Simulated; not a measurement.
# In2Li2, r2SCAN: a self-consistent calculation at fixed positions

Program: an electronic-structure code (development build), plane waves with its own PAW datasets. The cell is strained, with displaced atoms. It was generated, and needn't be a real material.

## Input

Lengths are in Å, energies in eV and positions fractional. Keys for the starting density, mixing and convergence are left out.

```yaml
crystal:
  lattice:
    - [-0.09693, 3.431382, 3.313645]
    - [3.393092, 0.003249, 3.213466]
    - [3.41084, 3.34895, -0.014498]
  atoms:
    - { symbol: In, position: [0.995462, 0.0474, 0.98957] }
    - { symbol: In, position: [0.241616, 0.248217, 0.256778] }
    - { symbol: Li, position: [0.452774, 0.511354, 0.483066] }
    - { symbol: Li, position: [0.761805, 0.66629, 0.806826] }
kpoints:
  mp_grid: { grid: [5, 5, 5], shift: [0.0, 0.5, 0.5] }
magnetization:
  spin_polarized: false
scf:
  occupations: { method: fermi_dirac }
  lower_state_search: "off"
hamiltonian:
  pseudopotentials: { kind: paw }
  xc: r2scan
basis:
  ecutwfc: 500
```

## Result

- Free energy: -11634.8857 eV per cell, -2908.7214 eV per atom (its zero depends on the PAW datasets)
- Energy extrapolated to zero smearing: -11634.8766 eV per cell
- Valence electrons: 32
- k-points at the start of the run: 63
- Spin: not polarised

Electrons near each atom are the smooth valence density's integral over a sphere (radii in Å: In 1.40, Li 1.40). The spheres may overlap, only waves up to 11 Å⁻¹ are summed, and the values aren't ionic charges.

| Atom | Electrons |
|---|---|
| In 1 | 11.60 |
| In 2 | 11.59 |
| Li 3 | 2.65 |
| Li 4 | 2.73 |

Long-wave Fourier components of the smooth valence density, as its integral over the cell times exp(-iG·r), in electrons:

| h k l | d, Å | Re | Im |
|---|---|---|---|
| 1 0 0 | 3.996 | 8.00 | -7.61 |
| 0 0 1 | 3.869 | 7.46 | -6.86 |
| 1 1 1 | 3.848 | 7.03 | 4.53 |
| 0 1 0 | 3.838 | 5.67 | -9.89 |
| 0 1 1 | 3.448 | -0.20 | -1.97 |
| 1 0 1 | 3.387 | -0.02 | 2.35 |
| 1 1 0 | 3.269 | -0.13 | -3.10 |
| 1 -1 0 | 2.444 | 14.7 | 1.89 |
| 1 0 -1 | 2.413 | 15.2 | 1.11 |
| 1 1 2 | 2.390 | 14.8 | -0.68 |
| 2 1 1 | 2.382 | 14.6 | 0.39 |
| 1 2 1 | 2.333 | 13.6 | -1.24 |
| 0 1 -1 | 2.323 | 13.6 | -0.79 |
| 1 -1 -1 | 2.104 | 2.60 | 4.46 |

This state isn't known to be the ground state.
